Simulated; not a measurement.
# MoCsTe2, PBEsol: a self-consistent calculation at fixed positions

Program: an electronic-structure code (development build), plane waves with its own PAW datasets. The cell is a known structure type with other elements put in, then strained and with its atoms displaced. It was generated, and needn't be a real material.

## Input

Lengths are in Å, energies in eV and positions fractional. Keys for the starting density, mixing and convergence are left out.

```yaml
crystal:
  lattice:
    - [4.444046, -0.022149, -0.068245]
    - [-2.241205, 3.78472, 0.041478]
    - [-2.352315, 1.284376, 8.075932]
  atoms:
    - { symbol: Mo, position: [0.006347, 0.957519, 0.994732] }
    - { symbol: Cs, position: [0.498147, 0.470449, 0.506355] }
    - { symbol: Te, position: [0.208566, 0.725779, 0.783316] }
    - { symbol: Te, position: [0.708981, 0.208106, 0.192593] }
kpoints:
  mp_grid: { grid: [5, 5, 3], shift: [0.5, 0.5, 0.5] }
magnetization:
  spin_polarized: false
scf:
  occupations: { method: fermi_dirac }
  lower_state_search: "off"
hamiltonian:
  pseudopotentials: { kind: paw }
  xc: pbesol
basis:
  ecutwfc: 420
```

## Result

- Free energy: -24285.6896 eV per cell, -6071.4224 eV per atom (its zero depends on the PAW datasets)
- Energy extrapolated to zero smearing: -24285.5852 eV per cell
- Valence electrons: 55
- k-points at the start of the run: 38
- Spin: not polarised

Electrons near each atom are the smooth valence density's integral over a sphere (radii in Å: Mo 1.40, Cs 1.40, Te 1.40). The spheres may overlap, only waves up to 11 Å⁻¹ are summed, and the values aren't ionic charges.

| Atom | Electrons |
|---|---|
| Mo 1 | 12.17 |
| Cs 2 | 6.73 |
| Te 3 | 14.12 |
| Te 4 | 14.09 |

Long-wave Fourier components of the smooth valence density, as its integral over the cell times exp(-iG·r), in electrons:

| h k l | d, Å | Re | Im |
|---|---|---|---|
| 0 0 1 | 8.037 | 13.5 | 1.35 |
| 0 0 2 | 4.018 | -5.04 | -2.68 |
| 1 -1 -1 | 3.814 | -3.06 | -2.39 |
| 1 0 0 | 3.751 | 5.01 | -0.45 |
| 0 1 0 | 3.726 | 5.93 | 1.92 |
| 1 0 -1 | 3.660 | -7.40 | -4.31 |
| 1 -1 0 | 3.634 | -9.03 | -4.62 |
| 0 1 1 | 3.605 | -6.96 | -2.45 |
| 1 -1 -2 | 3.284 | 27.6 | -5.03 |
| 0 1 -1 | 3.193 | 30.2 | 5.16 |
| 1 0 1 | 3.187 | 29.3 | 6.04 |
| 1 0 -2 | 3.027 | -5.48 | -2.22 |
| 0 1 2 | 2.977 | -5.91 | -1.66 |
| 1 -1 1 | 2.966 | 0.28 | -2.01 |

This state isn't known to be the ground state.
